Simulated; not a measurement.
# F6B2Ba6P2, r2SCAN: a self-consistent calculation at fixed positions

Program: an electronic-structure code (development build), plane waves with its own PAW datasets. The cell is a known structure type with other elements put in, at an estimated volume. It was generated, and needn't be a real material.

## Input

Lengths are in Å, energies in eV and positions fractional. Keys for the starting density, mixing and convergence are left out.

```yaml
crystal:
  lattice:
    - [2.844119, 4.926156, 0.0]
    - [-2.844119, 4.926156, 0.0]
    - [0.0, 0.0, 13.963165]
  atoms:
    - { symbol: F, position: [0.5198, 0.5198, 0.25] }
    - { symbol: F, position: [0.4802, 0.0396, 0.75] }
    - { symbol: F, position: [0.9604, 0.5198, 0.25] }
    - { symbol: F, position: [0.4802, 0.4802, 0.75] }
    - { symbol: F, position: [0.5198, 0.9604, 0.25] }
    - { symbol: F, position: [0.0396, 0.4802, 0.75] }
    - { symbol: B, position: [0.3333, 0.3334, 0.75] }
    - { symbol: B, position: [0.6666, 0.6667, 0.25] }
    - { symbol: Ba, position: [0.3333, 0.3334, 0.09766] }
    - { symbol: Ba, position: [0.6666, 0.6667, 0.59766] }
    - { symbol: Ba, position: [0.3333, 0.3334, 0.40234] }
    - { symbol: Ba, position: [0.6667, 0.6667, 0.90234] }
    - { symbol: Ba, position: [0.0, 0.0, 0.25] }
    - { symbol: Ba, position: [0.0, 0.0, 0.75] }
    - { symbol: P, position: [0.0, 0.0, 0.0] }
    - { symbol: P, position: [0.0, 0.0, 0.5] }
kpoints:
  mp_grid: { grid: [4, 4, 2], shift: [0.0, 0.0, 0.0] }
magnetization:
  spin_polarized: false
scf:
  occupations: { method: gaussian, width: 0.1658 }
  lower_state_search: "off"
hamiltonian:
  pseudopotentials: { kind: paw }
  xc: r2scan
basis:
  ecutwfc: 500
```

## Result

- Free energy: -42483.5784 eV per cell, -2655.2236 eV per atom (its zero depends on the PAW datasets)
- Energy extrapolated to zero smearing: -42483.4949 eV per cell
- Valence electrons: 118
- k-points at the start of the run: 20
- Spin: not polarised

Electrons near each atom are the smooth valence density's integral over a sphere (radii in Å: F 0.96, B 1.15, Ba 1.40, P 1.39). The spheres may overlap, only waves up to 11 Å⁻¹ are summed, and the values aren't ionic charges.

| Atom | Electrons |
|---|---|
| F 1 | 6.84 |
| F 2 | 6.84 |
| F 3 | 6.84 |
| F 4 | 6.84 |
| F 5 | 6.84 |
| F 6 | 6.84 |
| B 7 | 4.45 |
| B 8 | 4.45 |
| Ba 9 | 7.35 |
| Ba 10 | 7.35 |
| Ba 11 | 7.35 |
| Ba 12 | 7.35 |
| Ba 13 | 7.39 |
| Ba 14 | 7.39 |
| P 15 | 4.21 |
| P 16 | 4.21 |

Long-wave Fourier components of the smooth valence density, as its integral over the cell times exp(-iG·r), in electrons:

| h k l | d, Å | Re | Im |
|---|---|---|---|
| 0 0 2 | 6.982 | -40.6 | 0.00 |
| 0 1 0 | 4.926 | -7.59 | 0.00 |
| 1 0 0 | 4.926 | -7.58 | 0.00 |
| 1 1 0 | 4.926 | -7.58 | 0.00 |
| 0 1 1 | 4.646 | -2.04 | 0.00 |
| 0 1 -1 | 4.646 | 2.04 | 0.00 |
| 1 0 1 | 4.646 | -2.04 | 0.00 |
| 1 0 -1 | 4.646 | 2.04 | 0.00 |
| 1 1 1 | 4.646 | 2.04 | 0.00 |
| 1 1 -1 | 4.646 | -2.04 | 0.00 |
| 0 1 2 | 4.025 | 6.20 | 0.00 |
| 0 1 -2 | 4.025 | 6.20 | 0.00 |
| 1 0 2 | 4.025 | 6.20 | 0.00 |
| 1 0 -2 | 4.025 | 6.21 | 0.00 |

This state isn't known to be the ground state.
